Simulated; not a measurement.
# CdO, PBE: a self-consistent calculation at fixed positions

Program: an electronic-structure code (development build), plane waves with its own PAW datasets. The cell is strained, with displaced atoms. It was generated, and needn't be a real material.

## Input

Lengths are in Å, energies in eV and positions fractional. Keys for the starting density, mixing and convergence are left out.

```yaml
crystal:
  lattice:
    - [-0.003209, 2.283964, 2.343742]
    - [2.352944, -0.020713, 2.361246]
    - [2.342666, 2.29119, -0.010434]
  atoms:
    - { symbol: Cd, position: [0.985885, 0.017632, 0.003715] }
    - { symbol: O, position: [0.490431, 0.490173, 0.487442] }
kpoints:
  mp_grid: { grid: [7, 7, 7], shift: [0.5, 0.5, 0.5] }
magnetization:
  spin_polarized: false
scf:
  occupations: { method: fermi_dirac }
  lower_state_search: "off"
hamiltonian:
  pseudopotentials: { kind: paw }
  xc: pbe
basis:
  ecutwfc: 420
```

## Result

- Free energy: -8821.3677 eV per cell, -4410.6838 eV per atom (its zero depends on the PAW datasets)
- Energy extrapolated to zero smearing: -8821.3658 eV per cell
- Valence electrons: 26
- k-points at the start of the run: 172
- Spin: not polarised

Electrons near each atom are the smooth valence density's integral over a sphere (radii in Å: Cd 1.40, O 0.95). The spheres may overlap, only waves up to 11 Å⁻¹ are summed, and the values aren't ionic charges.

| Atom | Electrons |
|---|---|
| Cd 1 | 18.76 |
| O 2 | 5.61 |

Long-wave Fourier components of the smooth valence density, as its integral over the cell times exp(-iG·r), in electrons:

| h k l | d, Å | Re | Im |
|---|---|---|---|
| 0 1 0 | 2.715 | 8.29 | -1.64 |
| 0 0 1 | 2.699 | 8.34 | -0.62 |
| 1 0 0 | 2.687 | 8.26 | 0.85 |
| 1 1 1 | 2.682 | 8.36 | -1.39 |
| 1 1 0 | 2.358 | 14.8 | 0.20 |
| 0 1 1 | 2.349 | 14.6 | -0.97 |
| 1 0 1 | 2.298 | 14.4 | 1.20 |
| 1 2 1 | 1.667 | 9.20 | -0.55 |
| 1 0 -1 | 1.662 | 9.27 | 0.76 |
| 0 1 -1 | 1.655 | 9.23 | -0.66 |
| 1 -1 0 | 1.647 | 9.04 | 1.39 |
| 1 1 2 | 1.638 | 8.98 | 0.11 |
| 2 1 1 | 1.636 | 8.98 | 0.84 |
| 1 2 0 | 1.425 | 3.73 | -0.98 |

This state isn't known to be the ground state.
